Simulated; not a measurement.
# Rb2PtBr6, CAM-B3LYP: a self-consistent calculation at fixed positions

Program: an electronic-structure code (development build), plane waves with its own PAW datasets. The cell is a known structure type with other elements put in, at an estimated volume. It was generated, and needn't be a real material.

## Input

Lengths are in Å, energies in eV and positions fractional. Keys for the starting density, mixing and convergence are left out.

```yaml
crystal:
  lattice:
    - [0.0, 5.179854, 5.179854]
    - [5.179854, 0.0, 5.179854]
    - [5.179854, 5.179854, 0.0]
  atoms:
    - { symbol: Rb, position: [0.25, 0.25, 0.25] }
    - { symbol: Rb, position: [0.75, 0.75, 0.75] }
    - { symbol: Pt, position: [0.0, 0.0, 0.0] }
    - { symbol: Br, position: [0.76, 0.24, 0.24] }
    - { symbol: Br, position: [0.24, 0.76, 0.24] }
    - { symbol: Br, position: [0.24, 0.76, 0.76] }
    - { symbol: Br, position: [0.76, 0.24, 0.76] }
    - { symbol: Br, position: [0.24, 0.24, 0.76] }
    - { symbol: Br, position: [0.76, 0.76, 0.24] }
kpoints:
  mp_grid: { grid: [2, 2, 2], shift: [0, 0, 0] }
magnetization:
  spin_polarized: false
scf:
  occupations: { method: fermi_dirac, width: 0.0288 }
hamiltonian:
  pseudopotentials: { kind: paw }
  xc: cam_b3lyp
basis:
  ecutwfc: 420
```

## Result

The hybrid ran on the mesh above. Its free energy and density were then corrected to a 3×3×3 mesh, by adding the change that a BLYP run showed between the two meshes.

- Free energy: -35910.4527 eV per cell, -3990.0503 eV per atom (its zero depends on the PAW datasets)
- Valence electrons: 78
- k-points at the start of the run: 3
- Spin: not polarised

Electrons near each atom are the smooth valence density's integral over a sphere (radii in Å: Rb 1.40, Pt 1.40, Br 1.40). The spheres may overlap, only waves up to 11 Å⁻¹ are summed, and the values aren't ionic charges.

| Atom | Electrons |
|---|---|
| Rb 1 | 7.43 |
| Rb 2 | 7.43 |
| Pt 3 | 16.97 |
| Br 4 | 6.12 |
| Br 5 | 6.12 |
| Br 6 | 6.12 |
| Br 7 | 6.12 |
| Br 8 | 6.12 |
| Br 9 | 6.12 |

Long-wave Fourier components of the smooth valence density, as its integral over the cell times exp(-iG·r), in electrons:

| h k l | d, Å | Re | Im |
|---|---|---|---|
| 0 0 1 | 5.981 | 17.7 | 0.00 |
| 0 1 0 | 5.981 | 17.7 | 0.00 |
| 1 0 0 | 5.981 | 17.7 | 0.00 |
| 1 1 1 | 5.981 | 17.7 | 0.00 |
| 0 1 1 | 5.180 | 12.0 | 0.00 |
| 1 0 1 | 5.180 | 12.0 | 0.00 |
| 1 1 0 | 5.180 | 12.0 | 0.00 |
| 0 1 -1 | 3.663 | 15.0 | 0.00 |
| 1 0 -1 | 3.663 | 15.0 | 0.00 |
| 1 1 2 | 3.663 | 15.0 | 0.00 |
| 1 2 1 | 3.663 | 15.0 | 0.00 |
| 1 -1 0 | 3.663 | 15.0 | 0.00 |
| 2 1 1 | 3.663 | 15.0 | 0.00 |
| 0 1 2 | 3.124 | 10.7 | 0.00 |

This state isn't known to be the ground state.
